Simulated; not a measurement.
# Ba2Ti2O6, r2SCAN: a self-consistent calculation at fixed positions

Program: an electronic-structure code (development build), plane waves with its own PAW datasets. The cell matches entry 9014492 of the Crystallography Open Database, at 0.993 times its volume per atom.

## Input

Lengths are in Å, energies in eV and positions fractional. Keys for the starting density, mixing and convergence are left out.

```yaml
crystal:
  lattice:
    - [-3.97382701, 0.0, 0.0]
    - [0.0, -2.83085786, 2.84088522]
    - [0.0, 5.66171571, 5.68177043]
  atoms:
    - { symbol: Ba, position: [0.0, 0.0, 0.0] }
    - { symbol: Ba, position: [0.0, 0.0, 0.5] }
    - { symbol: Ti, position: [0.5, 0.517, 0.2585] }
    - { symbol: Ti, position: [0.5, 0.517, 0.7585] }
    - { symbol: O, position: [0.0, 0.489, 0.2445] }
    - { symbol: O, position: [0.0, 0.489, 0.7445] }
    - { symbol: O, position: [0.5, 0.99233, 0.252265] }
    - { symbol: O, position: [0.5, 0.99233, 0.752265] }
    - { symbol: O, position: [0.5, 0.50453, 0.496165] }
    - { symbol: O, position: [0.5, 0.50453, 0.996165] }
kpoints:
  mp_grid: { grid: [5, 5, 3], shift: [0.0, 0.5, 0.5] }
magnetization:
  spin_polarized: false
scf:
  occupations: { method: fermi_dirac }
hamiltonian:
  pseudopotentials: { kind: paw }
  xc: r2scan
basis:
  ecutwfc: 500
```

## Result

- Free energy: -20367.6052 eV per cell, -2036.7605 eV per atom (its zero depends on the PAW datasets)
- Energy extrapolated to zero smearing: -20367.6052 eV per cell
- Valence electrons: 80
- k-points at the start of the run: 24
- Spin: not polarised

Electrons near each atom are the smooth valence density's integral over a sphere (radii in Å: Ba 1.40, Ti 1.40, O 0.95). The spheres may overlap, only waves up to 11 Å⁻¹ are summed, and the values aren't ionic charges.

| Atom | Electrons |
|---|---|
| Ba 1 | 7.44 |
| Ba 2 | 7.44 |
| Ti 3 | 11.74 |
| Ti 4 | 11.74 |
| O 5 | 5.75 |
| O 6 | 5.75 |
| O 7 | 5.75 |
| O 8 | 5.75 |
| O 9 | 5.75 |
| O 10 | 5.75 |

Long-wave Fourier components of the smooth valence density, as its integral over the cell times exp(-iG·r), in electrons:

| h k l | d, Å | Re | Im |
|---|---|---|---|
| 0 1 0 | 4.011 | -16.9 | 1.95 |
| 0 0 2 | 4.011 | -16.9 | 1.95 |
| 1 0 0 | 3.974 | -17.0 | 0.00 |
| 0 1 2 | 2.841 | 10.6 | -2.11 |
| 0 1 -2 | 2.831 | 11.0 | 0.00 |
| 1 1 0 | 2.823 | 10.9 | -2.76 |
| 1 -1 0 | 2.823 | 10.9 | 2.76 |
| 1 0 2 | 2.823 | 10.9 | -2.76 |
| 1 0 -2 | 2.823 | 10.9 | 2.76 |
| 1 1 2 | 2.311 | 14.4 | 3.76 |
| 1 -1 -2 | 2.311 | 14.4 | -3.76 |
| 1 1 -2 | 2.306 | 14.1 | 0.00 |
| 1 -1 2 | 2.306 | 14.1 | 0.00 |
| 0 2 0 | 2.005 | 29.5 | -0.89 |

This state isn't known to be the ground state.
